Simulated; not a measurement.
# Pt2Ce2, LDA +U with spin-orbit coupling: a self-consistent calculation at fixed positions

Program: an electronic-structure code (development build), plane waves with its own PAW datasets. The cell is strained, with displaced atoms. It was generated, and needn't be a real material.

## Input

Lengths are in Å, energies in eV and positions fractional. Keys for the starting density, mixing and convergence are left out.

```yaml
crystal:
  lattice:
    - [3.894815, 0.012069, 0.060781]
    - [1.930558, -5.39576, -0.048594]
    - [-0.070671, -0.06578, -4.560155]
  atoms:
    - { symbol: Pt, position: [0.606447, 0.152201, 0.788164] }
    - { symbol: Pt, position: [0.511617, 0.847195, 0.229343] }
    - { symbol: Ce, position: [0.147043, 0.730338, 0.794169] }
    - { symbol: Ce, position: [0.895514, 0.309857, 0.347332] }
kpoints:
  mp_grid: { grid: [5, 4, 4], shift: [0.5, 0.0, 0.5] }
magnetization:
  noncollinear: true
  spin_orbit: true
scf:
  occupations: { method: fermi_dirac }
hamiltonian:
  pseudopotentials: { kind: paw_fr }
  xc: lda
  hubbard:
    projectors: all-electron-ortho-atomic
    sites: [{ species: Pt, l: d, u_eff: 6.54 }]
    double_counting: amf
basis:
  ecutwfc: 420
```

## Result

- Free energy: -37365.8611 eV per cell, -9341.4653 eV per atom (its zero depends on the PAW datasets)
- Energy extrapolated to zero smearing: -37365.6664 eV per cell
- Valence electrons: 60
- k-points at the start of the run: 40
- Spin: spinor wavefunctions, with every site's spin moment under 0.01 μB

Electrons near each atom are the smooth valence density's integral over a sphere (radii in Å: Pt 1.40, Ce 1.40). The spheres may overlap, only waves up to 11 Å⁻¹ are summed, and the values aren't ionic charges.

| Atom | Electrons |
|---|---|
| Pt 1 | 17.12 |
| Pt 2 | 17.05 |
| Ce 3 | 9.52 |
| Ce 4 | 9.45 |

Eigenvalues of the Hubbard occupation matrices (spin and orbital together):

- Pt 1 5d: 0.81 0.81 0.85 0.85 0.87 0.87 0.91 0.91 0.93 0.93
- Pt 2 5d: 0.83 0.83 0.85 0.85 0.87 0.87 0.92 0.92 0.94 0.94

Long-wave Fourier components of the smooth valence density, as its integral over the cell times exp(-iG·r), in electrons:

| h k l | d, Å | Re | Im |
|---|---|---|---|
| 0 1 0 | 5.400 | 13.4 | 0.59 |
| 0 0 1 | 4.557 | 2.97 | 0.81 |
| 1 0 0 | 3.669 | -14.2 | 7.72 |
| 1 1 0 | 3.656 | -1.07 | 1.15 |
| 0 1 1 | 3.533 | 13.6 | 4.66 |
| 0 1 -1 | 3.434 | -6.39 | 2.56 |
| 1 0 -1 | 2.914 | -4.41 | -2.93 |
| 1 1 -1 | 2.879 | 23.8 | -4.53 |
| 1 1 1 | 2.825 | -24.3 | 13.3 |
| 1 0 1 | 2.805 | -4.63 | 1.31 |
| 0 2 0 | 2.700 | -13.1 | 1.62 |
| 1 -1 0 | 2.651 | -20.2 | 5.54 |
| 1 2 0 | 2.636 | 4.30 | -1.50 |
| 0 2 1 | 2.353 | 16.6 | -2.77 |

This state isn't known to be the ground state. An open f shell has many self-consistent states, and a run often ends in a higher one.
